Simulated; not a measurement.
# Os2As4AuTe2, a composed functional: a self-consistent calculation at fixed positions

Program: an electronic-structure code (development build), plane waves with its own PAW datasets. The cell is a stack of two films. It was generated, and needn't be a real material.

## Input

Lengths are in Å, energies in eV and positions fractional. Keys for the starting density, mixing and convergence are left out.

```yaml
crystal:
  lattice:
    - [3.718142, -0.007555, -0.015101]
    - [0.010215, -5.767053, 0.016216]
    - [-0.038965, -0.026854, 9.511687]
  atoms:
    - { symbol: Os, position: [0.897492, 0.797408, 0.398915] }
    - { symbol: Os, position: [0.405077, 0.283143, 0.141299] }
    - { symbol: As, position: [0.891971, 0.157569, 0.499385] }
    - { symbol: As, position: [0.880403, 0.418968, 0.304398] }
    - { symbol: As, position: [0.381778, 0.940864, 0.21564] }
    - { symbol: As, position: [0.386371, 0.671662, 0.04408] }
    - { symbol: Au, position: [0.242664, 0.087635, 0.918133] }
    - { symbol: Te, position: [0.780214, 0.791211, 0.775614] }
    - { symbol: Te, position: [0.2641, 0.373571, 0.641463] }
kpoints:
  mp_grid: { grid: [5, 3, 2], shift: [0.0, 0.5, 0.0] }
magnetization:
  spin_polarized: false
scf:
  occupations: { method: methfessel_paxton, width: 0.0738 }
  lower_state_search: "off"
hamiltonian:
  pseudopotentials: { kind: paw }
  xc:
    exchange: { pbe: { weight: 1.0, kappa: 1.11, mu: 0.2766 } }
    correlation: pbesol
basis:
  ecutwfc: 420
```

## Result

- Free energy: -69920.7032 eV per cell, -7768.9670 eV per atom (its zero depends on the PAW datasets)
- Energy extrapolated to zero smearing: -69920.7024 eV per cell
- Valence electrons: 143
- k-points at the start of the run: 16
- Spin: not polarised

Electrons near each atom are the smooth valence density's integral over a sphere (radii in Å: Os 1.40, As 1.40, Au 1.40, Te 1.40). The spheres may overlap, only waves up to 11 Å⁻¹ are summed, and the values aren't ionic charges.

| Atom | Electrons |
|---|---|
| Os 1 | 14.86 |
| Os 2 | 15.31 |
| As 3 | 14.57 |
| As 4 | 14.40 |
| As 5 | 14.79 |
| As 6 | 14.17 |
| Au 7 | 17.92 |
| Te 8 | 14.00 |
| Te 9 | 14.20 |

Long-wave Fourier components of the smooth valence density, as its integral over the cell times exp(-iG·r), in electrons:

| h k l | d, Å | Re | Im |
|---|---|---|---|
| 0 0 1 | 9.511 | 3.76 | -16.7 |
| 0 1 0 | 5.767 | 11.0 | -6.58 |
| 0 1 1 | 4.944 | 4.76 | 10.2 |
| 0 1 -1 | 4.919 | 8.44 | 3.88 |
| 0 0 2 | 4.756 | -3.34 | 0.92 |
| 1 0 0 | 3.718 | 1.62 | -13.7 |
| 0 1 2 | 3.679 | -8.68 | 8.51 |
| 0 1 -2 | 3.659 | 20.7 | -23.0 |
| 1 0 -1 | 3.473 | -33.0 | -35.5 |
| 1 0 1 | 3.453 | -30.0 | -23.8 |
| 0 0 3 | 3.170 | -1.63 | 0.60 |
| 1 1 0 | 3.130 | -16.0 | -7.15 |
| 1 -1 0 | 3.119 | 15.6 | -1.28 |
| 1 1 -1 | 2.977 | 8.91 | -6.71 |

This state isn't known to be the ground state.
